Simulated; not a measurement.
# Cl4Se4Au6, a composed functional: a self-consistent calculation at fixed positions

Program: an electronic-structure code (development build), plane waves with its own PAW datasets. The cell is a known structure type with other elements put in, then strained and with its atoms displaced. It was generated, and needn't be a real material.

## Input

Lengths are in Å, energies in eV and positions fractional. Keys for the starting density, mixing and convergence are left out.

```yaml
crystal:
  lattice:
    - [-4.515924, 4.476859, 4.448683]
    - [4.509598, -4.536979, 4.502476]
    - [4.390471, 4.411526, -4.508803]
  atoms:
    - { symbol: Cl, position: [0.059353, 0.054476, 0.053402] }
    - { symbol: Cl, position: [0.501189, 0.000261, 0.455484] }
    - { symbol: Cl, position: [0.462201, 0.498395, 0.998728] }
    - { symbol: Cl, position: [0.001151, 0.455519, 0.500388] }
    - { symbol: Se, position: [0.542281, 0.537561, 0.537823] }
    - { symbol: Se, position: [0.493153, 0.998852, 0.96112] }
    - { symbol: Se, position: [0.959636, 0.501267, 0.996107] }
    - { symbol: Se, position: [0.986757, 0.949413, 0.488576] }
    - { symbol: Au, position: [0.258098, 0.555734, 0.303159] }
    - { symbol: Au, position: [0.74308, 0.945486, 0.206244] }
    - { symbol: Au, position: [0.303647, 0.252836, 0.554619] }
    - { symbol: Au, position: [0.200939, 0.747906, 0.954573] }
    - { symbol: Au, position: [0.54736, 0.300467, 0.248425] }
    - { symbol: Au, position: [0.957507, 0.207825, 0.750846] }
kpoints:
  mp_grid: { grid: [3, 3, 3], shift: [0.5, 0.0, 0.5] }
magnetization:
  spin_polarized: false
scf:
  occupations: { method: fermi_dirac }
  lower_state_search: "off"
hamiltonian:
  pseudopotentials: { kind: paw }
  xc: { exchange: slater, correlation: lda }
basis:
  ecutwfc: 420
```

## Result

- Free energy: -102896.0623 eV per cell, -7349.7187 eV per atom (its zero depends on the PAW datasets)
- Energy extrapolated to zero smearing: -102895.8363 eV per cell
- Valence electrons: 206
- k-points at the start of the run: 14
- Spin: not polarised

Electrons near each atom are the smooth valence density's integral over a sphere (radii in Å: Cl 1.28, Se 1.40, Au 1.40). The spheres may overlap, only waves up to 11 Å⁻¹ are summed, and the values aren't ionic charges.

| Atom | Electrons |
|---|---|
| Cl 1 | 5.98 |
| Cl 2 | 5.99 |
| Cl 3 | 6.00 |
| Cl 4 | 5.99 |
| Se 5 | 15.19 |
| Se 6 | 15.18 |
| Se 7 | 15.18 |
| Se 8 | 15.17 |
| Au 9 | 17.76 |
| Au 10 | 17.82 |
| Au 11 | 17.73 |
| Au 12 | 17.80 |
| Au 13 | 17.81 |
| Au 14 | 17.77 |

Long-wave Fourier components of the smooth valence density, as its integral over the cell times exp(-iG·r), in electrons:

| h k l | d, Å | Re | Im |
|---|---|---|---|
| 1 -1 0 | 6.378 | 0.34 | 16.9 |
| 0 1 -1 | 6.349 | -2.49 | 19.1 |
| 1 0 -1 | 6.316 | -0.68 | -21.3 |
| 0 1 0 | 6.305 | -1.73 | -16.4 |
| 1 0 0 | 6.264 | -2.11 | -18.1 |
| 0 0 1 | 6.200 | -0.47 | -18.9 |
| 1 1 -1 | 4.475 | -56.4 | -1.12 |
| 1 -1 -1 | 4.449 | -56.0 | -0.32 |
| 1 -1 1 | 4.443 | -55.6 | -2.73 |
| 1 -2 1 | 3.683 | -12.7 | -26.4 |
| 0 2 -1 | 3.678 | -13.3 | 24.0 |
| 1 -2 0 | 3.676 | 13.4 | 26.1 |
| 2 -1 -1 | 3.664 | -12.2 | 24.9 |
| 2 -1 0 | 3.652 | -13.5 | 27.4 |

This state isn't known to be the ground state.
